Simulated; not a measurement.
# O7Mg2P2, a composed functional: a self-consistent calculation at fixed positions

Program: an electronic-structure code (development build), plane waves with its own PAW datasets. The cell matches entry 1530318 of the Crystallography Open Database, at 1.009 times its volume per atom.

## Input

Lengths are in Å, energies in eV and positions fractional. Keys for the starting density, mixing and convergence are left out.

```yaml
crystal:
  lattice:
    - [3.25482195, 4.15253094, 0.0]
    - [3.25482195, -4.15253094, 0.0]
    - [1.10050094, 0.0, -4.38775075]
  atoms:
    - { symbol: O, position: [0.0, 0.0, 0.0] }
    - { symbol: O, position: [0.388, 0.078, 0.29] }
    - { symbol: O, position: [0.922, 0.612, 0.71] }
    - { symbol: O, position: [0.612, 0.922, 0.71] }
    - { symbol: O, position: [0.078, 0.388, 0.29] }
    - { symbol: Mg, position: [0.306, 0.694, 0.5] }
    - { symbol: Mg, position: [0.694, 0.306, 0.5] }
    - { symbol: P, position: [0.217, 0.217, 0.105] }
    - { symbol: P, position: [0.783, 0.783, 0.895] }
    - { symbol: O, position: [0.405, 0.405, 0.778] }
    - { symbol: O, position: [0.595, 0.595, 0.222] }
kpoints:
  mp_grid: { grid: [4, 4, 4], shift: [0.0, 0.0, 0.5] }
magnetization:
  spin_polarized: false
scf:
  occupations: { method: fermi_dirac, width: 0.0843 }
  lower_state_search: "off"
hamiltonian:
  pseudopotentials: { kind: paw }
  xc: { exchange: r2scan, correlation: pbe }
basis:
  ecutwfc: 500
```

## Result

- Free energy: -9362.7435 eV per cell, -851.1585 eV per atom (its zero depends on the PAW datasets)
- Energy extrapolated to zero smearing: -9362.7435 eV per cell
- Valence electrons: 72
- k-points at the start of the run: 20
- Spin: not polarised

Electrons near each atom are the smooth valence density's integral over a sphere (radii in Å: O 0.95, Mg 1.40, P 1.39). The spheres may overlap, only waves up to 11 Å⁻¹ are summed, and the values aren't ionic charges.

| Atom | Electrons |
|---|---|
| O 1 | 6.08 |
| O 2 | 5.96 |
| O 3 | 5.96 |
| O 4 | 5.96 |
| O 5 | 5.96 |
| Mg 6 | 9.58 |
| Mg 7 | 9.58 |
| P 8 | 8.64 |
| P 9 | 8.64 |
| O 10 | 5.88 |
| O 11 | 5.88 |

Long-wave Fourier components of the smooth valence density, as its integral over the cell times exp(-iG·r), in electrons:

| h k l | d, Å | Re | Im |
|---|---|---|---|
| 0 1 0 | 5.026 | -7.02 | 0.00 |
| 1 0 0 | 5.026 | -7.02 | 0.00 |
| 0 0 1 | 4.388 | -10.2 | 0.00 |
| 1 -1 0 | 4.152 | 0.90 | 0.00 |
| 0 1 1 | 3.677 | 1.29 | 0.00 |
| 1 0 1 | 3.677 | 1.29 | 0.00 |
| 1 1 0 | 3.157 | 1.09 | 0.00 |
| 0 1 -1 | 3.028 | 14.8 | 0.00 |
| 1 0 -1 | 3.028 | 14.8 | 0.00 |
| 1 -1 1 | 3.016 | 20.8 | 0.00 |
| 1 -1 -1 | 3.016 | 20.8 | 0.00 |
| 1 1 1 | 2.922 | -19.3 | 0.00 |
| 1 -2 0 | 2.535 | 7.50 | 0.00 |
| 2 -1 0 | 2.535 | 7.50 | 0.00 |

This state isn't known to be the ground state.
